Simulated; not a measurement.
# Se10Yb2, r2SCAN: a self-consistent calculation at fixed positions

Program: an electronic-structure code (development build), plane waves with its own PAW datasets. The cell is a known structure type with other elements put in, then strained and with its atoms displaced. It was generated, and needn't be a real material.

## Input

Lengths are in Å, energies in eV and positions fractional. Keys for the starting density, mixing and convergence are left out.

```yaml
crystal:
  lattice:
    - [3.729117, 0.014664, -0.030507]
    - [1.837824, -6.798836, 0.017976]
    - [0.105392, 0.062965, -13.044481]
  atoms:
    - { symbol: Se, position: [0.639923, 0.67217, 0.750409] }
    - { symbol: Se, position: [0.38483, 0.330122, 0.266255] }
    - { symbol: Se, position: [0.217397, 0.572149, 0.591061] }
    - { symbol: Se, position: [0.774345, 0.432742, 0.041443] }
    - { symbol: Se, position: [0.788253, 0.42758, 0.435138] }
    - { symbol: Se, position: [0.238178, 0.550192, 0.957147] }
    - { symbol: Yb, position: [0.249468, 0.396189, 0.75212] }
    - { symbol: Yb, position: [0.623354, 0.658112, 0.249878] }
    - { symbol: Se, position: [0.939528, 0.12977, 0.844799] }
    - { symbol: Se, position: [0.986335, 0.866734, 0.371214] }
    - { symbol: Se, position: [0.033625, 0.845227, 0.143785] }
    - { symbol: Se, position: [0.958232, 0.13762, 0.648495] }
kpoints:
  mp_grid: { grid: [5, 3, 2], shift: [0.0, 0.5, 0.5] }
magnetization:
  spin_polarized: false
scf:
  occupations: { method: fermi_dirac }
  lower_state_search: standard
hamiltonian:
  pseudopotentials: { kind: paw }
  xc: r2scan
basis:
  ecutwfc: 500
```

## Result

- Free energy: -82396.1251 eV per cell, -6866.3438 eV per atom (its zero depends on the PAW datasets)
- Energy extrapolated to zero smearing: -82395.8780 eV per cell
- Valence electrons: 208
- k-points at the start of the run: 15
- Spin: not polarised

Electrons near each atom are the smooth valence density's integral over a sphere (radii in Å: Se 1.40, Yb 1.40). The spheres may overlap, only waves up to 11 Å⁻¹ are summed, and the values aren't ionic charges.

| Atom | Electrons |
|---|---|
| Se 1 | 14.99 |
| Se 2 | 14.83 |
| Se 3 | 14.89 |
| Se 4 | 15.10 |
| Se 5 | 14.68 |
| Se 6 | 15.14 |
| Yb 7 | 22.37 |
| Yb 8 | 22.17 |
| Se 9 | 14.90 |
| Se 10 | 14.78 |
| Se 11 | 14.95 |
| Se 12 | 14.84 |

Long-wave Fourier components of the smooth valence density, as its integral over the cell times exp(-iG·r), in electrons:

| h k l | d, Å | Re | Im |
|---|---|---|---|
| 0 0 1 | 13.043 | -0.25 | 4.38 |
| 0 1 0 | 6.806 | -58.9 | 4.87 |
| 0 0 2 | 6.521 | -45.0 | 1.12 |
| 0 1 -1 | 6.058 | -35.8 | 5.92 |
| 0 1 1 | 6.010 | 27.4 | -4.12 |
| 0 1 -2 | 4.731 | -10.9 | -6.10 |
| 0 1 2 | 4.686 | 4.40 | -2.39 |
| 0 0 3 | 4.348 | 16.2 | -6.63 |
| 0 1 -3 | 3.680 | -8.94 | -3.44 |
| 0 1 3 | 3.648 | -22.2 | -3.85 |
| 1 0 0 | 3.603 | 24.9 | 1.70 |
| 1 1 0 | 3.589 | 26.5 | 3.24 |
| 1 0 1 | 3.490 | 20.2 | 12.8 |
| 1 1 1 | 3.472 | -1.24 | -4.32 |

This state isn't known to be the ground state.
